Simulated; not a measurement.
# PdTe2, PBEsol: a self-consistent calculation at fixed positions

Program: an electronic-structure code (development build), plane waves with its own PAW datasets. The cell is a known structure type with other elements put in, then strained and with its atoms displaced. It was generated, and needn't be a real material.

## Input

Lengths are in Å, energies in eV and positions fractional. Keys for the starting density, mixing and convergence are left out.

```yaml
crystal:
  lattice:
    - [3.524705, 2.115011, -0.021519]
    - [3.556469, -2.166778, 0.000637]
    - [0.018023, 0.025423, -4.75088]
  atoms:
    - { symbol: Pd, position: [0.019044, 0.022512, 0.003202] }
    - { symbol: Te, position: [0.713382, 0.585058, 0.683475] }
    - { symbol: Te, position: [0.321845, 0.317833, 0.28819] }
kpoints:
  mp_grid: { grid: [5, 5, 4], shift: [0.0, 0.5, 0.5] }
magnetization:
  spin_polarized: false
scf:
  occupations: { method: gaussian, width: 0.2261 }
  lower_state_search: "off"
hamiltonian:
  pseudopotentials: { kind: paw }
  xc: pbesol
basis:
  ecutwfc: 420
```

## Result

- Free energy: -20710.1268 eV per cell, -6903.3756 eV per atom (its zero depends on the PAW datasets)
- Energy extrapolated to zero smearing: -20710.1121 eV per cell
- Valence electrons: 50
- k-points at the start of the run: 50
- Spin: not polarised

Electrons near each atom are the smooth valence density's integral over a sphere (radii in Å: Pd 1.40, Te 1.40). The spheres may overlap, only waves up to 11 Å⁻¹ are summed, and the values aren't ionic charges.

| Atom | Electrons |
|---|---|
| Pd 1 | 17.35 |
| Te 2 | 14.07 |
| Te 3 | 14.11 |

Long-wave Fourier components of the smooth valence density, as its integral over the cell times exp(-iG·r), in electrons:

| h k l | d, Å | Re | Im |
|---|---|---|---|
| 0 0 1 | 4.751 | 6.90 | -1.02 |
| 0 1 0 | 3.688 | -0.67 | -6.27 |
| 1 0 0 | 3.640 | 5.98 | -0.78 |
| 1 1 0 | 3.540 | 2.63 | -5.34 |
| 0 1 -1 | 2.921 | 27.6 | 2.16 |
| 1 0 1 | 2.907 | -3.02 | -1.28 |
| 0 1 1 | 2.905 | 3.00 | -5.25 |
| 1 0 -1 | 2.872 | 28.8 | -4.68 |
| 1 1 1 | 2.848 | 27.5 | 1.76 |
| 1 1 -1 | 2.829 | -1.18 | -3.93 |
| 0 0 2 | 2.375 | -2.26 | -2.46 |
| 1 -1 0 | 2.141 | 19.2 | -4.66 |
| 1 2 0 | 2.080 | 17.9 | 2.75 |
| 2 1 0 | 2.054 | 19.3 | -1.85 |

This state isn't known to be the ground state.
